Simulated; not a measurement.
# CaH2Ge2, PBE: a self-consistent calculation at fixed positions

Program: an electronic-structure code (development build), plane waves with its own PAW datasets. The cell is a known structure type with other elements put in, then strained and with its atoms displaced. It was generated, and needn't be a real material.

## Input

Lengths are in Å, energies in eV and positions fractional. Keys for the starting density, mixing and convergence are left out.

```yaml
crystal:
  lattice:
    - [3.907023, -0.061561, -0.007121]
    - [-2.006825, 3.66925, 0.055703]
    - [-0.012238, 0.103475, 6.833463]
  atoms:
    - { symbol: Ca, position: [0.000357, 0.029572, 0.977946] }
    - { symbol: H, position: [0.327678, 0.660868, 0.656725] }
    - { symbol: H, position: [0.646144, 0.316417, 0.356073] }
    - { symbol: Ge, position: [0.301659, 0.651722, 0.257427] }
    - { symbol: Ge, position: [0.651201, 0.391211, 0.729945] }
kpoints:
  mp_grid: { grid: [5, 5, 3], shift: [0.5, 0.5, 0.0] }
magnetization:
  spin_polarized: false
scf:
  occupations: { method: fermi_dirac }
  lower_state_search: "off"
hamiltonian:
  pseudopotentials: { kind: paw }
  xc: pbe
basis:
  ecutwfc: 420
```

## Result

- Free energy: -10435.1712 eV per cell, -2087.0342 eV per atom (its zero depends on the PAW datasets)
- Energy extrapolated to zero smearing: -10435.1154 eV per cell
- Valence electrons: 40
- k-points at the start of the run: 38
- Spin: not polarised

Electrons near each atom are the smooth valence density's integral over a sphere (radii in Å: Ca 1.40, H 0.66, Ge 1.40). The spheres may overlap, only waves up to 11 Å⁻¹ are summed, and the values aren't ionic charges.

| Atom | Electrons |
|---|---|
| Ca 1 | 8.52 |
| H 2 | 0.50 |
| H 3 | 0.49 |
| Ge 4 | 12.51 |
| Ge 5 | 12.62 |

Long-wave Fourier components of the smooth valence density, as its integral over the cell times exp(-iG·r), in electrons:

| h k l | d, Å | Re | Im |
|---|---|---|---|
| 0 0 1 | 6.831 | 5.21 | 1.17 |
| 0 1 0 | 3.636 | -8.73 | 0.69 |
| 1 -1 0 | 3.485 | -1.30 | -0.86 |
| 0 0 2 | 3.416 | -14.7 | 0.14 |
| 1 0 0 | 3.398 | -3.88 | -1.45 |
| 0 1 1 | 3.249 | 20.9 | -1.79 |
| 0 1 -1 | 3.171 | -6.25 | 0.60 |
| 1 -1 -1 | 3.126 | -10.3 | -3.99 |
| 1 -1 1 | 3.084 | 22.7 | 7.78 |
| 1 0 1 | 3.056 | -9.28 | -2.26 |
| 1 0 -1 | 3.029 | 22.8 | 1.10 |
| 0 1 2 | 2.527 | 15.3 | -0.07 |
| 1 -1 -2 | 2.460 | 12.1 | 1.23 |
| 0 1 -2 | 2.454 | 16.6 | -5.04 |

This state isn't known to be the ground state.
